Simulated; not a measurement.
# Ru4O8, PBE: a self-consistent calculation at fixed positions

Program: an electronic-structure code (development build), plane waves with its own PAW datasets. The cell is a slab in vacuum. It was generated, and needn't be a real material.

## Input

Lengths are in Å, energies in eV and positions fractional. Keys for the starting density, mixing and convergence are left out.

```yaml
crystal:
  lattice:
    - [7.005532, 0.0, 0.0]
    - [3.512006, -6.054365, 0.0]
    - [0.0, 0.0, 12.179302]
  atoms:
    - { symbol: Ru, position: [0.171607, 0.166906, 0.122536] }
    - { symbol: Ru, position: [0.159182, 0.667394, 0.118431] }
    - { symbol: Ru, position: [0.662953, 0.682189, 0.115931] }
    - { symbol: Ru, position: [0.658343, 0.163509, 0.117665] }
    - { symbol: O, position: [0.403206, 0.396569, 0.036744] }
    - { symbol: O, position: [0.82618, 0.337785, 0.131709] }
    - { symbol: O, position: [0.200199, 0.905788, 0.034738] }
    - { symbol: O, position: [0.90047, 0.692522, 0.037902] }
    - { symbol: O, position: [0.933421, 0.9296, 0.199637] }
    - { symbol: O, position: [0.501222, 0.005525, 0.103609] }
    - { symbol: O, position: [0.138031, 0.429134, 0.199168] }
    - { symbol: O, position: [0.431719, 0.640694, 0.200744] }
kpoints:
  mp_grid: { grid: [3, 3, 1], shift: [0.0, 0.5, 0.0] }
magnetization:
  spin_polarized: false
scf:
  occupations: { method: fermi_dirac }
  lower_state_search: "off"
hamiltonian:
  pseudopotentials: { kind: paw }
  xc: pbe
basis:
  ecutwfc: 420
```

## Result

- Free energy: -28037.0967 eV per cell, -2336.4247 eV per atom (its zero depends on the PAW datasets)
- Energy extrapolated to zero smearing: -28036.7521 eV per cell
- Valence electrons: 112
- k-points at the start of the run: 5
- Spin: not polarised

Electrons near each atom are the smooth valence density's integral over a sphere (radii in Å: Ru 1.40, O 0.95). The spheres may overlap, only waves up to 11 Å⁻¹ are summed, and the values aren't ionic charges.

| Atom | Electrons |
|---|---|
| Ru 1 | 15.00 |
| Ru 2 | 15.28 |
| Ru 3 | 15.06 |
| Ru 4 | 15.11 |
| O 5 | 5.51 |
| O 6 | 5.57 |
| O 7 | 5.47 |
| O 8 | 5.55 |
| O 9 | 5.51 |
| O 10 | 5.71 |
| O 11 | 5.54 |
| O 12 | 5.47 |

Long-wave Fourier components of the smooth valence density, as its integral over the cell times exp(-iG·r), in electrons:

| h k l | d, Å | Re | Im |
|---|---|---|---|
| 0 0 1 | 12.179 | 76.5 | -70.4 |
| 0 0 2 | 6.090 | 6.87 | -82.8 |
| 1 1 0 | 6.068 | -0.20 | 5.98 |
| 1 0 0 | 6.060 | 1.62 | -5.02 |
| 0 1 0 | 6.054 | -1.26 | 5.12 |
| 1 1 1 | 5.431 | 0.69 | 3.53 |
| 1 1 -1 | 5.431 | -4.26 | 4.78 |
| 1 0 1 | 5.425 | -2.76 | -5.04 |
| 1 0 -1 | 5.425 | 1.50 | -0.88 |
| 0 1 1 | 5.421 | 2.32 | 5.03 |
| 0 1 -1 | 5.421 | -1.22 | 2.04 |
| 1 1 2 | 4.298 | -1.66 | 4.23 |
| 1 1 -2 | 4.298 | -4.53 | -0.46 |
| 1 0 2 | 4.295 | -3.57 | -0.20 |

This state isn't known to be the ground state.
